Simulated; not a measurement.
# ZnAs2O6, PBE: a self-consistent calculation at fixed positions

Program: an electronic-structure code (development build), plane waves with its own PAW datasets. The cell is a known structure type with other elements put in, at an estimated volume. It was generated, and needn't be a real material.

## Input

Lengths are in Å, energies in eV and positions fractional. Keys for the starting density, mixing and convergence are left out.

```yaml
crystal:
  lattice:
    - [4.678279, 0.0, 0.0]
    - [-2.339139, 4.05151, 0.0]
    - [0.0, 0.0, 4.716175]
  atoms:
    - { symbol: Zn, position: [0.0, 0.0, 0.0] }
    - { symbol: As, position: [0.3333, 0.6667, 0.5] }
    - { symbol: As, position: [0.6667, 0.3333, 0.5] }
    - { symbol: O, position: [0.6243, 0.0, 0.2913] }
    - { symbol: O, position: [0.0, 0.6243, 0.2913] }
    - { symbol: O, position: [0.3757, 0.3757, 0.2913] }
    - { symbol: O, position: [0.0, 0.3757, 0.7087] }
    - { symbol: O, position: [0.3757, 0.0, 0.7087] }
    - { symbol: O, position: [0.6243, 0.6243, 0.7087] }
kpoints:
  mp_grid: { grid: [5, 5, 4], shift: [0.0, 0.0, 0.5] }
magnetization:
  spin_polarized: false
scf:
  occupations: { method: fermi_dirac }
  lower_state_search: "off"
hamiltonian:
  pseudopotentials: { kind: paw }
  xc: pbe
basis:
  ecutwfc: 420
```

## Result

- Free energy: -16430.9240 eV per cell, -1825.6582 eV per atom (its zero depends on the PAW datasets)
- Energy extrapolated to zero smearing: -16430.9240 eV per cell
- Valence electrons: 78
- k-points at the start of the run: 30
- Spin: not polarised

Electrons near each atom are the smooth valence density's integral over a sphere (radii in Å: Zn 1.40, As 1.40, O 0.95). The spheres may overlap, only waves up to 11 Å⁻¹ are summed, and the values aren't ionic charges.

| Atom | Electrons |
|---|---|
| Zn 1 | 10.97 |
| As 2 | 17.32 |
| As 3 | 17.32 |
| O 4 | 5.91 |
| O 5 | 5.91 |
| O 6 | 5.91 |
| O 7 | 5.91 |
| O 8 | 5.91 |
| O 9 | 5.91 |

Long-wave Fourier components of the smooth valence density, as its integral over the cell times exp(-iG·r), in electrons:

| h k l | d, Å | Re | Im |
|---|---|---|---|
| 0 0 1 | 4.716 | -22.6 | 0.00 |
| 0 1 0 | 4.051 | -6.24 | 0.00 |
| 1 0 0 | 4.051 | -6.24 | 0.00 |
| 1 -1 0 | 4.051 | -6.25 | 0.00 |
| 0 1 1 | 3.073 | 19.3 | 0.00 |
| 0 1 -1 | 3.073 | 19.3 | 0.00 |
| 1 0 1 | 3.073 | 19.3 | 0.00 |
| 1 0 -1 | 3.073 | 19.3 | 0.00 |
| 1 -1 1 | 3.073 | 19.3 | 0.00 |
| 1 -1 -1 | 3.073 | 19.3 | 0.00 |
| 0 0 2 | 2.358 | 4.76 | 0.00 |
| 1 1 0 | 2.339 | 13.3 | 0.00 |
| 1 -2 0 | 2.339 | 13.3 | 0.00 |
| 2 -1 0 | 2.339 | 13.3 | 0.00 |

This state isn't known to be the ground state.
